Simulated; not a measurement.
# Cs4Sn2As4, a composed functional: a self-consistent calculation at fixed positions

Program: an electronic-structure code (development build), plane waves with its own PAW datasets. The cell is strained, with displaced atoms. It was generated, and needn't be a real material.

## Input

Lengths are in Å, energies in eV and positions fractional. Keys for the starting density, mixing and convergence are left out.

```yaml
crystal:
  lattice:
    - [0.000202, 0.000317, 7.099059]
    - [7.481478, -3.945771, 3.549566]
    - [7.482895, 3.94884, -3.54914]
  atoms:
    - { symbol: Cs, position: [0.327256, 0.012716, 0.692475] }
    - { symbol: Cs, position: [0.654629, 0.024391, 0.328203] }
    - { symbol: Cs, position: [0.161196, 0.690729, 0.025707] }
    - { symbol: Cs, position: [0.80444, 0.31235, 0.963066] }
    - { symbol: Sn, position: [0.241035, 0.50681, 0.503505] }
    - { symbol: Sn, position: [0.724618, 0.490895, 0.474875] }
    - { symbol: As, position: [0.319802, 0.757842, 0.401462] }
    - { symbol: As, position: [0.607347, 0.260565, 0.553817] }
    - { symbol: As, position: [0.196996, 0.420216, 0.767988] }
    - { symbol: As, position: [0.891269, 0.551321, 0.219935] }
kpoints:
  mp_grid: { grid: [4, 3, 3], shift: [0.0, 0.0, 0.0] }
magnetization:
  spin_polarized: false
scf:
  occupations: { method: fermi_dirac }
  lower_state_search: "off"
hamiltonian:
  pseudopotentials: { kind: paw }
  xc: { exchange: pbe, correlation: none }
basis:
  ecutwfc: 420
```

## Result

- Free energy: -53512.7149 eV per cell, -5351.2715 eV per atom (its zero depends on the PAW datasets)
- Energy extrapolated to zero smearing: -53512.7069 eV per cell
- Valence electrons: 124
- k-points at the start of the run: 19
- Spin: not polarised

Electrons near each atom are the smooth valence density's integral over a sphere (radii in Å: Cs 1.40, Sn 1.40, As 1.40). The spheres may overlap, only waves up to 11 Å⁻¹ are summed, and the values aren't ionic charges.

| Atom | Electrons |
|---|---|
| Cs 1 | 6.65 |
| Cs 2 | 6.65 |
| Cs 3 | 6.67 |
| Cs 4 | 6.67 |
| Sn 5 | 12.54 |
| Sn 6 | 12.24 |
| As 7 | 14.11 |
| As 8 | 14.22 |
| As 9 | 14.01 |
| As 10 | 13.96 |

Long-wave Fourier components of the smooth valence density, as its integral over the cell times exp(-iG·r), in electrons:

| h k l | d, Å | Re | Im |
|---|---|---|---|
| 0 1 1 | 7.482 | 36.1 | 4.97 |
| 0 0 1 | 6.984 | -36.8 | -4.08 |
| 0 1 0 | 6.981 | -41.6 | -4.00 |
| 1 1 0 | 6.414 | 3.30 | 9.60 |
| 1 0 -1 | 6.414 | 5.66 | 8.00 |
| 1 0 0 | 5.279 | -3.48 | -7.68 |
| 1 1 -1 | 5.279 | -2.28 | -2.20 |
| 1 1 1 | 4.314 | -24.6 | -5.84 |
| 1 0 -2 | 4.314 | -22.9 | 10.1 |
| 1 -1 -1 | 4.313 | 18.0 | -9.55 |
| 1 2 0 | 4.313 | 22.0 | -1.12 |
| 0 1 2 | 4.218 | -21.0 | -1.75 |
| 0 2 1 | 4.216 | -26.0 | -3.09 |
| 1 2 1 | 4.082 | 8.76 | -3.78 |

This state isn't known to be the ground state.
